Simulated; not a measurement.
# B4Sc2W4, a composed functional: a self-consistent calculation at fixed positions

Program: an electronic-structure code (development build), plane waves with its own PAW datasets. The cell is a known structure type with other elements put in, then strained and with its atoms displaced. It was generated, and needn't be a real material.

## Input

Lengths are in Å, energies in eV and positions fractional. Keys for the starting density, mixing and convergence are left out.

```yaml
crystal:
  lattice:
    - [6.008842, -0.000175, 0.003322]
    - [-0.000175, 6.00916, 0.000499]
    - [0.001846, 0.000278, 3.341154]
  atoms:
    - { symbol: B, position: [0.389782, 0.89136, 0.996195] }
    - { symbol: B, position: [0.111158, 0.391959, 0.004723] }
    - { symbol: B, position: [0.60928, 0.108762, 0.003138] }
    - { symbol: B, position: [0.892106, 0.602141, 0.012701] }
    - { symbol: Sc, position: [0.996221, 0.995973, 0.992739] }
    - { symbol: Sc, position: [0.50375, 0.500798, 0.994828] }
    - { symbol: W, position: [0.189067, 0.684357, 0.49053] }
    - { symbol: W, position: [0.315268, 0.184083, 0.490486] }
    - { symbol: W, position: [0.814334, 0.315918, 0.505171] }
    - { symbol: W, position: [0.687239, 0.815741, 0.499744] }
kpoints:
  mp_grid: { grid: [2, 2, 4], shift: [0, 0, 0] }
magnetization:
  spin_polarized: false
scf:
  occupations: { method: fermi_dirac }
hamiltonian:
  pseudopotentials: { kind: paw }
  xc:
    exchange: pbe
    correlation: pbe
    exx: { coeff: 0.497, omega: 0.222 }
basis:
  ecutwfc: 420
```

## Result

The hybrid ran on the mesh above. Its free energy and density were then corrected to a 3×3×5 mesh, by adding the change that a PBE run showed between the two meshes.

- Free energy: -46446.5675 eV per cell, -4644.6567 eV per atom (its zero depends on the PAW datasets)
- Valence electrons: 90
- k-points at the start of the run: 12
- Spin: not polarised

Electrons near each atom are the smooth valence density's integral over a sphere (radii in Å: B 1.15, Sc 1.40, W 1.40). The spheres may overlap, only waves up to 11 Å⁻¹ are summed, and the values aren't ionic charges.

| Atom | Electrons |
|---|---|
| B 1 | 3.04 |
| B 2 | 3.04 |
| B 3 | 3.04 |
| B 4 | 3.06 |
| Sc 5 | 10.26 |
| Sc 6 | 10.28 |
| W 7 | 12.53 |
| W 8 | 12.52 |
| W 9 | 12.54 |
| W 10 | 12.54 |

Long-wave Fourier components of the smooth valence density, as its integral over the cell times exp(-iG·r), in electrons:

| h k l | d, Å | Re | Im |
|---|---|---|---|
| 0 1 0 | 6.009 | -0.07 | 0.23 |
| 1 0 0 | 6.009 | -0.19 | 0.37 |
| 1 -1 0 | 4.249 | 5.19 | -0.07 |
| 1 1 0 | 4.249 | 5.41 | 0.12 |
| 0 0 1 | 3.341 | -12.5 | -0.37 |
| 0 2 0 | 3.005 | -5.81 | 0.30 |
| 2 0 0 | 3.004 | -6.67 | 0.38 |
| 1 0 1 | 2.921 | -0.82 | 0.32 |
| 0 1 1 | 2.920 | 0.17 | 0.24 |
| 0 1 -1 | 2.920 | -0.27 | 0.02 |
| 1 0 -1 | 2.919 | 1.04 | 0.19 |
| 1 -2 0 | 2.687 | 14.5 | -0.19 |
| 2 -1 0 | 2.687 | -13.7 | 0.63 |
| 1 2 0 | 2.687 | -14.2 | 0.86 |

This state isn't known to be the ground state.
